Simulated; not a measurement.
# SrO6GeTe, r2SCAN: a self-consistent calculation at fixed positions

Program: an electronic-structure code (development build), plane waves with its own PAW datasets. The cell is strained, with displaced atoms. It was generated, and needn't be a real material.

## Input

Lengths are in Å, energies in eV and positions fractional. Keys for the starting density, mixing and convergence are left out.

```yaml
crystal:
  lattice:
    - [2.551934, 4.476512, -0.162811]
    - [-2.590983, 4.499058, -0.078548]
    - [-0.089891, -0.148654, 5.466233]
  atoms:
    - { symbol: Sr, position: [0.96552, 0.013977, 0.993792] }
    - { symbol: O, position: [0.38301, 0.617932, 0.307047] }
    - { symbol: O, position: [0.976746, 0.39352, 0.328025] }
    - { symbol: O, position: [0.612346, 0.995938, 0.327047] }
    - { symbol: O, position: [0.980731, 0.649241, 0.727142] }
    - { symbol: O, position: [0.609542, 0.407254, 0.688035] }
    - { symbol: O, position: [0.412926, 0.996688, 0.685826] }
    - { symbol: Ge, position: [0.6236, 0.672308, 0.473122] }
    - { symbol: Te, position: [0.309758, 0.324153, 0.516074] }
kpoints:
  mp_grid: { grid: [4, 4, 4], shift: [0.5, 0.0, 0.0] }
magnetization:
  spin_polarized: false
scf:
  occupations: { method: cold, width: 0.01 }
  lower_state_search: "off"
hamiltonian:
  pseudopotentials: { kind: paw }
  xc: r2scan
basis:
  ecutwfc: 500
```

## Result

- Free energy: -18264.1567 eV per cell, -2029.3507 eV per atom (its zero depends on the PAW datasets)
- Energy extrapolated to zero smearing: -18264.1567 eV per cell
- Valence electrons: 76
- k-points at the start of the run: 32
- Spin: not polarised

Electrons near each atom are the smooth valence density's integral over a sphere (radii in Å: Sr 1.40, O 0.95, Ge 1.40, Te 1.40). The spheres may overlap, only waves up to 11 Å⁻¹ are summed, and the values aren't ionic charges.

| Atom | Electrons |
|---|---|
| Sr 1 | 8.00 |
| O 2 | 5.92 |
| O 3 | 5.89 |
| O 4 | 5.81 |
| O 5 | 5.68 |
| O 6 | 5.80 |
| O 7 | 5.93 |
| Ge 8 | 15.17 |
| Te 9 | 15.36 |

Long-wave Fourier components of the smooth valence density, as the integral over the cell of the density times exp(-iG·r), in electrons:

| h k l | d, Å | Re | Im |
|---|---|---|---|
| 0 0 1 | 5.458 | -29.4 | 0.38 |
| 1 1 0 | 4.483 | -9.75 | -1.17 |
| 0 1 0 | 4.479 | -9.07 | 0.81 |
| 1 0 0 | 4.440 | -12.0 | 0.30 |
| 1 1 -1 | 3.560 | 20.6 | 4.60 |
| 1 0 -1 | 3.542 | 18.1 | 1.66 |
| 0 1 1 | 3.466 | 16.8 | 1.12 |
| 0 1 -1 | 3.459 | 13.9 | -0.46 |
| 1 1 1 | 3.375 | 13.0 | 2.85 |
| 1 0 1 | 3.354 | 20.1 | 3.42 |
| 0 0 2 | 2.729 | 2.92 | 4.15 |
| 1 2 0 | 2.595 | 6.44 | 5.19 |
| 2 1 0 | 2.572 | 9.87 | 7.40 |
| 1 -1 0 | 2.570 | 9.32 | 3.86 |

This state isn't known to be the ground state.
